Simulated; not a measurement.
# Ge2BaAl2, r2SCAN with spin-orbit coupling: a self-consistent calculation at fixed positions

Program: an electronic-structure code (development build), plane waves with its own PAW datasets. The cell matches entry 1532740 of the Crystallography Open Database, at 0.981 times its volume per atom.

## Input

Lengths are in Å, energies in eV and positions fractional. Keys for the starting density, mixing and convergence are left out.

```yaml
crystal:
  lattice:
    - [0.0, 4.157941, 0.0]
    - [4.157941, 0.0, 0.0]
    - [2.078971, 2.078971, -6.683058]
  atoms:
    - { symbol: Ge, position: [0.36237, 0.36237, 0.27526] }
    - { symbol: Ge, position: [0.63763, 0.63763, 0.72474] }
    - { symbol: Ba, position: [0.0, 0.0, 0.0] }
    - { symbol: Al, position: [0.75, 0.25, 0.5] }
    - { symbol: Al, position: [0.25, 0.75, 0.5] }
kpoints:
  mp_grid: { grid: [5, 5, 3], shift: [0.5, 0.5, 0.0] }
magnetization:
  noncollinear: true
  spin_orbit: true
scf:
  occupations: { method: fermi_dirac }
hamiltonian:
  pseudopotentials: { kind: paw_fr }
  xc: r2scan
basis:
  ecutwfc: 500
```

## Result

- Free energy: -15634.3043 eV per cell, -3126.8609 eV per atom (its zero depends on the PAW datasets)
- Energy extrapolated to zero smearing: -15634.2897 eV per cell
- Valence electrons: 44
- k-points at the start of the run: 24
- Spin: spinor wavefunctions, with every site's spin moment under 0.01 μB

Electrons near each atom are the smooth valence density's integral over a sphere (radii in Å: Ge 1.40, Ba 1.40, Al 1.40). The spheres may overlap, only waves up to 11 Å⁻¹ are summed, and the values aren't ionic charges.

| Atom | Electrons |
|---|---|
| Ge 1 | 13.21 |
| Ge 2 | 13.21 |
| Ba 3 | 7.36 |
| Al 4 | 2.22 |
| Al 5 | 2.22 |

Long-wave Fourier components of the smooth valence density, as the integral over the cell of the density times exp(-iG·r), in electrons:

| h k l | d, Å | Re | Im |
|---|---|---|---|
| 0 0 1 | 6.683 | -0.67 | 0.00 |
| 0 1 1 | 3.970 | -9.50 | 0.00 |
| 1 0 1 | 3.970 | -9.50 | 0.00 |
| 0 1 0 | 3.970 | -9.50 | 0.00 |
| 1 0 0 | 3.970 | -9.50 | 0.00 |
| 0 0 2 | 3.341 | -14.2 | 0.00 |
| 0 1 2 | 3.040 | 20.3 | 0.00 |
| 0 1 -1 | 3.040 | 20.3 | 0.00 |
| 1 0 2 | 3.040 | 20.3 | 0.00 |
| 1 0 -1 | 3.040 | 20.3 | 0.00 |
| 1 1 1 | 2.940 | 21.7 | 0.00 |
| 1 -1 0 | 2.940 | 21.7 | 0.00 |
| 1 1 0 | 2.691 | 0.38 | 0.00 |
| 1 1 2 | 2.691 | 0.38 | 0.00 |

This state isn't known to be the ground state.
